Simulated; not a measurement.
# Si2Mo2PrC, PBE: a self-consistent calculation at fixed positions

Program: an electronic-structure code (development build), plane waves with its own PAW datasets. The cell is disordered. It was generated, and needn't be a real material.

## Input

Lengths are in Å, energies in eV and positions fractional. Keys for the starting density, mixing and convergence are left out.

```yaml
crystal:
  lattice:
    - [4.559594, 0.077959, -0.195813]
    - [0.084486, 4.992918, -0.433999]
    - [-0.131531, 0.044277, 4.590081]
  atoms:
    - { symbol: Si, position: [0.49241, 0.352968, 0.758622] }
    - { symbol: Si, position: [0.198057, 0.159104, 0.430473] }
    - { symbol: Mo, position: [0.966169, 0.390397, 0.020717] }
    - { symbol: Mo, position: [0.727072, 0.946106, 0.456155] }
    - { symbol: Pr, position: [0.307005, 0.866347, 0.916598] }
    - { symbol: C, position: [0.249805, 0.565029, 0.416593] }
kpoints:
  mp_grid: { grid: [4, 4, 4], shift: [0.5, 0.0, 0.5] }
magnetization:
  spin_polarized: false
scf:
  occupations: { method: fermi_dirac }
  lower_state_search: "off"
hamiltonian:
  pseudopotentials: { kind: paw }
  xc: pbe
basis:
  ecutwfc: 420
```

## Result

- Free energy: -18364.5347 eV per cell, -3060.7558 eV per atom (its zero depends on the PAW datasets)
- Energy extrapolated to zero smearing: -18364.3535 eV per cell
- Valence electrons: 53
- k-points at the start of the run: 32
- Spin: not polarised

Electrons near each atom are the smooth valence density's integral over a sphere (radii in Å: Si 1.40, Mo 1.40, Pr 1.40, C 1.06). The spheres may overlap, only waves up to 11 Å⁻¹ are summed, and the values aren't ionic charges.

| Atom | Electrons |
|---|---|
| Si 1 | 3.92 |
| Si 2 | 4.14 |
| Mo 3 | 12.65 |
| Mo 4 | 12.53 |
| Pr 5 | 10.72 |
| C 6 | 3.52 |

Long-wave Fourier components of the smooth valence density, as its integral over the cell times exp(-iG·r), in electrons:

| h k l | d, Å | Re | Im |
|---|---|---|---|
| 0 1 0 | 4.995 | 5.00 | 0.60 |
| 0 0 1 | 4.568 | 3.19 | -0.14 |
| 1 0 0 | 4.551 | 4.18 | -0.96 |
| 0 1 -1 | 3.504 | -8.39 | -4.68 |
| 1 1 0 | 3.419 | -5.36 | -2.50 |
| 1 0 -1 | 3.340 | 3.29 | -4.63 |
| 1 -1 0 | 3.311 | -10.6 | 10.8 |
| 0 1 1 | 3.252 | -10.3 | -2.94 |
| 1 0 1 | 3.118 | 10.1 | -10.7 |
| 1 1 -1 | 2.883 | -2.64 | -20.1 |
| 1 -1 -1 | 2.681 | -15.3 | -5.03 |
| 1 -1 1 | 2.680 | -6.21 | -7.33 |
| 1 1 1 | 2.611 | 3.37 | -12.6 |
| 0 2 0 | 2.497 | 6.55 | 12.5 |

This state isn't known to be the ground state.
